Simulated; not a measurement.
# K2SbMn2, PBE with spin-orbit coupling: a self-consistent calculation at fixed positions

Program: an electronic-structure code (development build), plane waves with its own PAW datasets. The cell is a crystal's, with a point defect. It was generated, and needn't be a real material.

## Input

Lengths are in Å, energies in eV and positions fractional. Keys for the starting density, mixing and convergence are left out.

```yaml
crystal:
  lattice:
    - [4.586651, 0.056626, 0.018559]
    - [0.056626, 4.57599, 0.007274]
    - [0.032559, 0.012761, 8.162911]
  atoms:
    - { symbol: K, position: [0.062525, 0.504592, 0.671962] }
    - { symbol: K, position: [0.42721, 0.994774, 0.320171] }
    - { symbol: Sb, position: [0.959452, 0.393259, 0.17847] }
    - { symbol: Mn, position: [0.051943, 0.968111, 0.989708] }
    - { symbol: Mn, position: [0.451334, 0.506819, 0.048167] }
kpoints:
  mp_grid: { grid: [4, 4, 3], shift: [0.0, 0.0, 0.5] }
magnetization:
  noncollinear: true
  spin_orbit: true
scf:
  occupations: { method: cold, width: 0.0337 }
hamiltonian:
  pseudopotentials: { kind: paw_fr }
  xc: pbe
basis:
  ecutwfc: 420
```

## Result

- Free energy: -17354.6550 eV per cell, -3470.9310 eV per atom (its zero depends on the PAW datasets)
- Energy extrapolated to zero smearing: -17354.6544 eV per cell
- Valence electrons: 63
- k-points at the start of the run: 26
- Spin: spinor wavefunctions, with every site's spin moment under 0.01 μB

Electrons near each atom are the smooth valence density's integral over a sphere (radii in Å: K 1.40, Sb 1.40, Mn 1.40). The spheres may overlap, only waves up to 11 Å⁻¹ are summed, and the values aren't ionic charges.

| Atom | Electrons |
|---|---|
| K 1 | 7.82 |
| K 2 | 7.92 |
| Sb 3 | 13.30 |
| Mn 4 | 14.07 |
| Mn 5 | 14.19 |

Long-wave Fourier components of the smooth valence density, as its integral over the cell times exp(-iG·r), in electrons:

| h k l | d, Å | Re | Im |
|---|---|---|---|
| 0 0 1 | 8.163 | 26.6 | -16.0 |
| 1 0 0 | 4.585 | 11.3 | -10.5 |
| 0 1 0 | 4.575 | -9.33 | -3.83 |
| 0 0 2 | 4.081 | 7.38 | -14.2 |
| 1 0 1 | 4.011 | 5.83 | 0.83 |
| 0 1 1 | 3.996 | -9.14 | 0.78 |
| 0 1 -1 | 3.986 | 2.99 | -1.19 |
| 1 0 -1 | 3.984 | 3.33 | -8.61 |
| 1 1 0 | 3.279 | 5.82 | -6.51 |
| 1 -1 0 | 3.199 | 0.94 | 1.84 |
| 1 0 2 | 3.061 | -2.94 | -12.3 |
| 1 1 1 | 3.051 | 12.2 | 0.60 |
| 0 1 2 | 3.050 | 1.18 | 26.6 |
| 0 1 -2 | 3.041 | 9.89 | -15.2 |

A later search on this cell and these settings reached a state 645 meV per atom lower, so the state above isn't the ground state.
